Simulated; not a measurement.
# O6Ir2CuV, r2SCAN: a self-consistent calculation at fixed positions

Program: an electronic-structure code (development build), plane waves with its own PAW datasets. The cell is a known structure type with other elements put in, at an estimated volume. It was generated, and needn't be a real material.

## Input

Lengths are in Å, energies in eV and positions fractional. Keys for the starting density, mixing and convergence are left out.

```yaml
crystal:
  lattice:
    - [0.0, 4.870175, 0.0]
    - [4.870175, 0.0, 0.0]
    - [2.435088, 2.435088, -3.775017]
  atoms:
    - { symbol: O, position: [0.2261, 0.2261, 0.5478] }
    - { symbol: O, position: [0.7739, 0.7739, 0.4522] }
    - { symbol: Ir, position: [0.75, 0.25, 0.5] }
    - { symbol: Ir, position: [0.25, 0.75, 0.5] }
    - { symbol: O, position: [0.2872, 0.207, 0.0] }
    - { symbol: O, position: [0.207, 0.7128, 0.0] }
    - { symbol: O, position: [0.7128, 0.793, 0.0] }
    - { symbol: O, position: [0.793, 0.2872, 0.0] }
    - { symbol: Cu, position: [0.5, 0.5, 0.0] }
    - { symbol: V, position: [0.0, 0.0, 0.0] }
kpoints:
  mp_grid: { grid: [5, 5, 5], shift: [0.0, 0.0, 0.5] }
magnetization:
  spin_polarized: false
scf:
  occupations: { method: fermi_dirac }
  lower_state_search: "off"
hamiltonian:
  pseudopotentials: { kind: paw }
  xc: r2scan
basis:
  ecutwfc: 500
```

## Result

- Free energy: -36840.5326 eV per cell, -3684.0533 eV per atom (its zero depends on the PAW datasets)
- Energy extrapolated to zero smearing: -36840.3705 eV per cell
- Valence electrons: 102
- k-points at the start of the run: 21
- Spin: not polarised

Electrons near each atom are the smooth valence density's integral over a sphere (radii in Å: O 0.95, Ir 1.40, Cu 1.40, V 1.40). The spheres may overlap, only waves up to 11 Å⁻¹ are summed, and the values aren't ionic charges.

| Atom | Electrons |
|---|---|
| O 1 | 5.80 |
| O 2 | 5.80 |
| Ir 3 | 15.53 |
| Ir 4 | 15.53 |
| O 5 | 5.86 |
| O 6 | 5.86 |
| O 7 | 5.86 |
| O 8 | 5.86 |
| Cu 9 | 20.90 |
| V 10 | 16.55 |

Long-wave Fourier components of the smooth valence density, as its integral over the cell times exp(-iG·r), in electrons:

| h k l | d, Å | Re | Im |
|---|---|---|---|
| 0 1 0 | 4.093 | -4.39 | 0.00 |
| 0 1 1 | 4.093 | -4.39 | 0.00 |
| 1 0 0 | 4.093 | -4.39 | 0.00 |
| 1 0 1 | 4.093 | -4.39 | 0.00 |
| 0 0 1 | 3.775 | 11.8 | 0.00 |
| 1 1 1 | 3.444 | 10.4 | 0.00 |
| 1 -1 0 | 3.444 | 10.4 | 0.00 |
| 1 1 0 | 2.544 | 28.7 | 0.00 |
| 1 1 2 | 2.544 | 28.7 | 0.00 |
| 1 -1 1 | 2.544 | 28.7 | 0.00 |
| 1 -1 -1 | 2.544 | 28.7 | 0.00 |
| 0 2 1 | 2.435 | 29.9 | 0.00 |
| 2 0 1 | 2.435 | 29.9 | 0.00 |
| 0 1 -1 | 2.236 | -8.63 | 0.00 |

This state isn't known to be the ground state.
